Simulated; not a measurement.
# Cd2Ho, LDA: a self-consistent calculation at fixed positions

Program: an electronic-structure code (development build), plane waves with its own PAW datasets. The cell is a known structure type with other elements put in, at an estimated volume. It was generated, and needn't be a real material.

## Input

Lengths are in Å, energies in eV and positions fractional. Keys for the starting density, mixing and convergence are left out.

```yaml
crystal:
  lattice:
    - [0.0, 3.85698, 0.0]
    - [3.85698, 0.0, 0.0]
    - [1.92849, 1.92849, -4.812552]
  atoms:
    - { symbol: Cd, position: [0.326, 0.326, 0.348] }
    - { symbol: Cd, position: [0.674, 0.674, 0.652] }
    - { symbol: Ho, position: [0.0, 0.0, 0.0] }
kpoints:
  mp_grid: { grid: [5, 5, 4], shift: [0.0, 0.0, 0.0] }
magnetization:
  spin_polarized: false
scf:
  occupations: { method: tetrahedron }
  lower_state_search: "off"
hamiltonian:
  pseudopotentials: { kind: paw }
  xc: lda
basis:
  ecutwfc: 420
```

## Result

- Free energy: -27333.7883 eV per cell, -9111.2628 eV per atom (its zero depends on the PAW datasets)
- Valence electrons: 61
- k-points at the start of the run: 33
- Spin: not polarised

Electrons near each atom are the smooth valence density's integral over a sphere (radii in Å: Cd 1.40, Ho 1.40). The spheres may overlap, only waves up to 11 Å⁻¹ are summed, and the values aren't ionic charges.

| Atom | Electrons |
|---|---|
| Cd 1 | 18.82 |
| Cd 2 | 18.82 |
| Ho 3 | 19.00 |

Long-wave Fourier components of the smooth valence density, as its integral over the cell times exp(-iG·r), in electrons:

| h k l | d, Å | Re | Im |
|---|---|---|---|
| 0 0 1 | 4.813 | -2.29 | 0.00 |
| 0 1 0 | 3.580 | 1.35 | 0.00 |
| 0 1 1 | 3.580 | 1.35 | 0.00 |
| 1 0 0 | 3.580 | 1.35 | 0.00 |
| 1 0 1 | 3.580 | 1.35 | 0.00 |
| 1 1 1 | 2.727 | 37.8 | 0.00 |
| 1 -1 0 | 2.727 | 37.8 | 0.00 |
| 0 1 2 | 2.467 | 34.5 | 0.00 |
| 0 1 -1 | 2.467 | 34.5 | 0.00 |
| 1 0 2 | 2.467 | 34.5 | 0.00 |
| 1 0 -1 | 2.467 | 34.5 | 0.00 |
| 0 0 2 | 2.406 | 4.02 | 0.00 |
| 1 1 0 | 2.373 | -1.39 | 0.00 |
| 1 1 2 | 2.373 | -1.39 | 0.00 |

This state isn't known to be the ground state.
